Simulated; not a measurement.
# Sn8Sr2, PBE: a self-consistent calculation at fixed positions

Program: an electronic-structure code (development build), plane waves with its own PAW datasets. The cell is disordered. It was generated, and needn't be a real material.

## Input

Lengths are in Å, energies in eV and positions fractional. Keys for the starting density, mixing and convergence are left out.

```yaml
crystal:
  lattice:
    - [7.107021, 0.148207, 1.112386]
    - [1.094998, 6.469302, -0.465675]
    - [-1.478297, 0.391716, 6.244287]
  atoms:
    - { symbol: Sn, position: [0.301505, 0.708855, 0.197147] }
    - { symbol: Sn, position: [0.932284, 0.720002, 0.944207] }
    - { symbol: Sn, position: [0.477427, 0.308915, 0.451447] }
    - { symbol: Sn, position: [0.717477, 0.569718, 0.267094] }
    - { symbol: Sn, position: [0.102683, 0.402188, 0.63547] }
    - { symbol: Sn, position: [0.156729, 0.948136, 0.695167] }
    - { symbol: Sn, position: [0.842248, 0.974139, 0.363859] }
    - { symbol: Sn, position: [0.536143, 0.693968, 0.788459] }
    - { symbol: Sr, position: [0.590727, 0.192591, 0.950013] }
    - { symbol: Sr, position: [0.104913, 0.251835, 0.125261] }
kpoints:
  mp_grid: { grid: [3, 3, 3], shift: [0.5, 0.0, 0.0] }
magnetization:
  spin_polarized: false
scf:
  occupations: { method: fermi_dirac }
  lower_state_search: "off"
hamiltonian:
  pseudopotentials: { kind: paw }
  xc: pbe
basis:
  ecutwfc: 420
```

## Result

- Free energy: -55283.2600 eV per cell, -5528.3260 eV per atom (its zero depends on the PAW datasets)
- Energy extrapolated to zero smearing: -55283.1744 eV per cell
- Valence electrons: 132
- k-points at the start of the run: 14
- Spin: not polarised

Electrons near each atom are the smooth valence density's integral over a sphere (radii in Å: Sn 1.40, Sr 1.40). The spheres may overlap, only waves up to 11 Å⁻¹ are summed, and the values aren't ionic charges.

| Atom | Electrons |
|---|---|
| Sn 1 | 12.17 |
| Sn 2 | 12.29 |
| Sn 3 | 12.25 |
| Sn 4 | 12.27 |
| Sn 5 | 12.22 |
| Sn 6 | 12.23 |
| Sn 7 | 12.20 |
| Sn 8 | 12.18 |
| Sr 9 | 8.06 |
| Sr 10 | 8.11 |

Long-wave Fourier components of the smooth valence density, as the integral over the cell of the density times exp(-iG·r), in electrons:

| h k l | d, Å | Re | Im |
|---|---|---|---|
| 1 0 0 | 7.069 | 3.64 | -1.49 |
| 0 1 0 | 6.474 | -8.71 | 12.2 |
| 0 0 1 | 6.407 | -1.43 | -3.12 |
| 1 1 0 | 5.241 | 5.34 | 2.48 |
| 1 0 -1 | 4.918 | -10.0 | -0.15 |
| 0 1 -1 | 4.635 | 0.86 | 11.0 |
| 1 0 1 | 4.593 | 15.4 | 7.54 |
| 0 1 1 | 4.477 | -3.57 | 20.6 |
| 1 -1 0 | 4.413 | 16.3 | -4.30 |
| 1 1 -1 | 4.223 | -10.9 | 3.76 |
| 1 1 1 | 3.908 | 2.74 | -13.5 |
| 1 -1 -1 | 3.668 | -11.0 | -1.62 |
| 1 -1 1 | 3.602 | -7.41 | -5.90 |
| 2 0 0 | 3.534 | 6.39 | -11.9 |

This state isn't known to be the ground state.
